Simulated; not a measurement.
# SmNi2Si2, PBE: a self-consistent calculation at fixed positions

Program: an electronic-structure code (development build), plane waves with its own PAW datasets. The cell is strained, with displaced atoms. It was generated, and needn't be a real material.

## Input

Lengths are in Å, energies in eV and positions fractional. Keys for the starting density, mixing and convergence are left out.

```yaml
crystal:
  lattice:
    - [0.00521, 3.982977, 0.01857]
    - [3.971912, 0.00521, -0.003381]
    - [1.992611, 1.971847, -4.75683]
  atoms:
    - { symbol: Sm, position: [0.006804, 0.019588, 0.986535] }
    - { symbol: Ni, position: [0.778063, 0.277571, 0.494726] }
    - { symbol: Ni, position: [0.259302, 0.735405, 0.487754] }
    - { symbol: Si, position: [0.381502, 0.378691, 0.250542] }
    - { symbol: Si, position: [0.637773, 0.638226, 0.706549] }
kpoints:
  mp_grid: { grid: [5, 5, 4], shift: [0.0, 0.0, 0.0] }
magnetization:
  spin_polarized: true
scf:
  occupations: { method: fermi_dirac }
hamiltonian:
  pseudopotentials: { kind: paw }
  xc: pbe
basis:
  ecutwfc: 420
```

## Result

- Free energy: -21198.9918 eV per cell, -4239.7984 eV per atom (its zero depends on the PAW datasets)
- Energy extrapolated to zero smearing: -21198.8441 eV per cell
- Valence electrons: 60
- k-points at the start of the run: 51
- Spin: collinear
- Total spin moment of the cell: about 5.7 μB

Electrons near each atom are the smooth valence density's integral over a sphere (radii in Å: Sm 1.40, Ni 1.38, Si 1.40). The spheres may overlap, only waves up to 11 Å⁻¹ are summed, and the values aren't ionic charges. The spin moments are the program's own, from other spheres that don't overlap.

| Atom | Electrons | Spin moment, μB |
|---|---|---|
| Sm 1 | 13.82 | 5.42 |
| Ni 2 | 18.15 | 0.02 |
| Ni 3 | 18.14 | 0.02 |
| Si 4 | 3.75 | -0.01 |
| Si 5 | 3.94 | -0.01 |

Long-wave Fourier components of the smooth valence density, as its integral over the cell times exp(-iG·r), in electrons:

| h k l | d, Å | Re | Im |
|---|---|---|---|
| 0 0 1 | 4.764 | -20.5 | -0.81 |
| 1 0 0 | 3.687 | 9.71 | -0.50 |
| 0 1 1 | 3.668 | 12.8 | -0.52 |
| 0 1 0 | 3.664 | 3.96 | -0.99 |
| 1 0 1 | 3.663 | 5.81 | 0.42 |
| 1 1 1 | 2.816 | -15.8 | 2.07 |
| 1 -1 0 | 2.809 | -16.4 | 2.66 |
| 1 0 -1 | 2.495 | 7.02 | -0.91 |
| 0 1 2 | 2.483 | 3.63 | 0.23 |
| 0 1 -1 | 2.478 | 10.4 | -1.87 |
| 1 0 2 | 2.472 | 10.3 | 1.06 |
| 1 1 0 | 2.430 | 30.1 | -4.88 |
| 1 -1 -1 | 2.428 | 30.5 | -3.18 |
| 1 1 2 | 2.419 | 30.0 | -1.16 |

This state isn't known to be the ground state. An open f shell has many self-consistent states, and a run often ends in a higher one.
